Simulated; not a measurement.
# Er2Br4, r2SCAN: a self-consistent calculation at fixed positions

Program: an electronic-structure code (development build), plane waves with its own PAW datasets. The cell is a known structure type with other elements put in, at an estimated volume. It was generated, and needn't be a real material.

## Input

Lengths are in Å, energies in eV and positions fractional. Keys for the starting density, mixing and convergence are left out.

```yaml
crystal:
  lattice:
    - [2.006691, 3.475685, 0.0]
    - [-2.006691, 3.475685, 0.0]
    - [0.0, 0.0, 13.610324]
  atoms:
    - { symbol: Er, position: [0.0, 0.0, 0.25] }
    - { symbol: Er, position: [0.0, 0.0, 0.75] }
    - { symbol: Br, position: [0.3333, 0.3334, 0.3907] }
    - { symbol: Br, position: [0.6666, 0.6667, 0.8907] }
    - { symbol: Br, position: [0.3333, 0.3334, 0.1093] }
    - { symbol: Br, position: [0.6667, 0.6667, 0.6093] }
kpoints:
  mp_grid: { grid: [5, 5, 2], shift: [0.0, 0.0, 0.5] }
magnetization:
  spin_polarized: false
scf:
  occupations: { method: fermi_dirac }
hamiltonian:
  pseudopotentials: { kind: paw }
  xc: r2scan
basis:
  ecutwfc: 500
```

## Result

- Free energy: -35377.0362 eV per cell, -5896.1727 eV per atom (its zero depends on the PAW datasets)
- Energy extrapolated to zero smearing: -35376.6606 eV per cell
- Valence electrons: 72
- k-points at the start of the run: 25 (the crystal's symmetry wasn't imposed)
- Spin: not polarised

Electrons near each atom are the smooth valence density's integral over a sphere (radii in Å: Er 1.40, Br 1.40). The spheres may overlap, only waves up to 11 Å⁻¹ are summed, and the values aren't ionic charges.

| Atom | Electrons |
|---|---|
| Er 1 | 19.94 |
| Er 2 | 19.94 |
| Br 3 | 6.11 |
| Br 4 | 6.11 |
| Br 5 | 6.11 |
| Br 6 | 6.11 |

Long-wave Fourier components of the smooth valence density, as its integral over the cell times exp(-iG·r), in electrons:

| h k l | d, Å | Re | Im |
|---|---|---|---|
| 0 0 2 | 6.805 | -34.8 | 0.00 |
| 0 1 0 | 3.476 | 24.5 | 0.00 |
| 1 0 0 | 3.476 | 24.5 | 0.00 |
| 1 1 0 | 3.476 | 24.5 | 0.00 |
| 0 0 4 | 3.403 | 18.1 | 0.00 |
| 0 1 1 | 3.368 | -7.80 | 0.00 |
| 0 1 -1 | 3.368 | 7.81 | 0.00 |
| 1 0 1 | 3.368 | -7.80 | 0.00 |
| 1 0 -1 | 3.368 | 7.81 | 0.00 |
| 1 1 1 | 3.368 | 7.81 | 0.00 |
| 1 1 -1 | 3.368 | -7.80 | 0.00 |
| 0 1 2 | 3.095 | -31.0 | 0.00 |
| 0 1 -2 | 3.095 | -31.0 | 0.00 |
| 1 0 2 | 3.095 | -31.0 | 0.00 |

This state isn't known to be the ground state.
